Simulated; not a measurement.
# Mo4Fe8, r2SCAN: a self-consistent calculation at fixed positions

Program: an electronic-structure code (development build), plane waves with its own PAW datasets. The cell is disordered. It was generated, and needn't be a real material.

## Input

Lengths are in Å, energies in eV and positions fractional. Keys for the starting density, mixing and convergence are left out.

```yaml
crystal:
  lattice:
    - [5.755802, -0.506498, 0.884958]
    - [1.25165, 5.075674, -0.334006]
    - [-0.054251, -0.231696, 5.495552]
  atoms:
    - { symbol: Mo, position: [0.654402, 0.750692, 0.594321] }
    - { symbol: Mo, position: [0.672028, 0.524131, 0.150611] }
    - { symbol: Mo, position: [0.600089, 0.025963, 0.236552] }
    - { symbol: Mo, position: [0.241762, 0.945304, 0.535984] }
    - { symbol: Fe, position: [0.828097, 0.291794, 0.471562] }
    - { symbol: Fe, position: [0.25775, 0.262835, 0.104095] }
    - { symbol: Fe, position: [0.028809, 0.942517, 0.186675] }
    - { symbol: Fe, position: [0.612515, 0.185483, 0.830229] }
    - { symbol: Fe, position: [0.989277, 0.725032, 0.810925] }
    - { symbol: Fe, position: [0.364191, 0.604177, 0.896245] }
    - { symbol: Fe, position: [0.988677, 0.284773, 0.833373] }
    - { symbol: Fe, position: [0.363626, 0.437028, 0.471859] }
kpoints:
  mp_grid: { grid: [3, 4, 4], shift: [0.0, 0.0, 0.5] }
magnetization:
  spin_polarized: false
scf:
  occupations: { method: fermi_dirac }
  lower_state_search: "off"
hamiltonian:
  pseudopotentials: { kind: paw }
  xc: r2scan
basis:
  ecutwfc: 500
```

## Result

- Free energy: -55743.2097 eV per cell, -4645.2675 eV per atom (its zero depends on the PAW datasets)
- Energy extrapolated to zero smearing: -55742.8683 eV per cell
- Valence electrons: 184
- k-points at the start of the run: 24
- Spin: not polarised

Electrons near each atom are the smooth valence density's integral over a sphere (radii in Å: Mo 1.40, Fe 1.40). The spheres may overlap, only waves up to 11 Å⁻¹ are summed, and the values aren't ionic charges.

| Atom | Electrons |
|---|---|
| Mo 1 | 13.04 |
| Mo 2 | 13.03 |
| Mo 3 | 13.13 |
| Mo 4 | 12.85 |
| Fe 5 | 16.21 |
| Fe 6 | 16.09 |
| Fe 7 | 16.04 |
| Fe 8 | 16.26 |
| Fe 9 | 16.11 |
| Fe 10 | 16.11 |
| Fe 11 | 16.19 |
| Fe 12 | 16.06 |

Long-wave Fourier components of the smooth valence density, as its integral over the cell times exp(-iG·r), in electrons:

| h k l | d, Å | Re | Im |
|---|---|---|---|
| 1 0 0 | 5.709 | -1.80 | 0.46 |
| 0 0 1 | 5.396 | 6.46 | 8.11 |
| 0 1 0 | 5.141 | -4.94 | -17.5 |
| 1 0 1 | 4.286 | 5.27 | -0.05 |
| 1 1 0 | 4.166 | 17.7 | 5.49 |
| 0 1 -1 | 3.991 | 5.99 | 10.9 |
| 1 0 -1 | 3.637 | 9.75 | -14.1 |
| 1 -1 0 | 3.549 | 9.23 | 2.15 |
| 0 1 1 | 3.502 | -9.90 | -15.4 |
| 1 1 1 | 3.319 | -8.94 | 13.2 |
| 1 1 -1 | 3.276 | 0.43 | 11.3 |
| 1 -1 1 | 3.265 | -1.46 | -24.4 |
| 2 0 0 | 2.855 | 2.28 | -0.08 |
| 1 -1 -1 | 2.735 | 13.2 | 19.7 |

This state isn't known to be the ground state.
